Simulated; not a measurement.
# Sr2IrO4, r2SCAN: a self-consistent calculation at fixed positions

Program: an electronic-structure code (development build), plane waves with its own PAW datasets. The cell is a known structure type with other elements put in, at an estimated volume. It was generated, and needn't be a real material.

## Input

Lengths are in Å, energies in eV and positions fractional. Keys for the starting density, mixing and convergence are left out.

```yaml
crystal:
  lattice:
    - [0.0, 3.920406, 0.0]
    - [3.920406, 0.0, 0.0]
    - [1.960203, 1.960203, -6.451261]
  atoms:
    - { symbol: Sr, position: [0.3526, 0.3526, 0.2948] }
    - { symbol: Sr, position: [0.6474, 0.6474, 0.7052] }
    - { symbol: Ir, position: [0.0, 0.0, 0.0] }
    - { symbol: O, position: [0.5, 0.0, 0.0] }
    - { symbol: O, position: [0.0, 0.5, 0.0] }
    - { symbol: O, position: [0.1625, 0.1625, 0.675] }
    - { symbol: O, position: [0.8375, 0.8375, 0.325] }
kpoints:
  mp_grid: { grid: [5, 5, 3], shift: [0.5, 0.5, 0.5] }
magnetization:
  spin_polarized: false
scf:
  occupations: { method: fermi_dirac, width: 0.0303 }
  lower_state_search: "off"
hamiltonian:
  pseudopotentials: { kind: paw }
  xc: r2scan
basis:
  ecutwfc: 500
```

## Result

- Free energy: -21338.0900 eV per cell, -3048.2986 eV per atom (its zero depends on the PAW datasets)
- Energy extrapolated to zero smearing: -21338.0857 eV per cell
- Valence electrons: 61
- k-points at the start of the run: 24
- Spin: not polarised

Electrons near each atom are the smooth valence density's integral over a sphere (radii in Å: Sr 1.40, Ir 1.40, O 0.95). The spheres may overlap, only waves up to 11 Å⁻¹ are summed, and the values aren't ionic charges.

| Atom | Electrons |
|---|---|
| Sr 1 | 8.05 |
| Sr 2 | 8.05 |
| Ir 3 | 16.51 |
| O 4 | 5.81 |
| O 5 | 5.81 |
| O 6 | 5.65 |
| O 7 | 5.65 |

Long-wave Fourier components of the smooth valence density, as its integral over the cell times exp(-iG·r), in electrons:

| h k l | d, Å | Re | Im |
|---|---|---|---|
| 0 0 1 | 6.451 | 16.5 | 0.00 |
| 0 1 0 | 3.751 | 9.99 | 0.00 |
| 0 1 1 | 3.751 | 9.99 | 0.00 |
| 1 0 0 | 3.751 | 9.99 | 0.00 |
| 1 0 1 | 3.751 | 9.99 | 0.00 |
| 0 0 2 | 3.226 | 5.60 | 0.00 |
| 0 1 -1 | 2.897 | 8.85 | 0.00 |
| 1 0 -1 | 2.897 | 8.85 | 0.00 |
| 0 1 2 | 2.897 | 8.85 | 0.00 |
| 1 0 2 | 2.897 | 8.85 | 0.00 |
| 1 1 1 | 2.772 | 17.6 | 0.00 |
| 1 -1 0 | 2.772 | 17.6 | 0.00 |
| 1 1 0 | 2.547 | -5.51 | 0.00 |
| 1 1 2 | 2.547 | -5.51 | 0.00 |

This state isn't known to be the ground state.
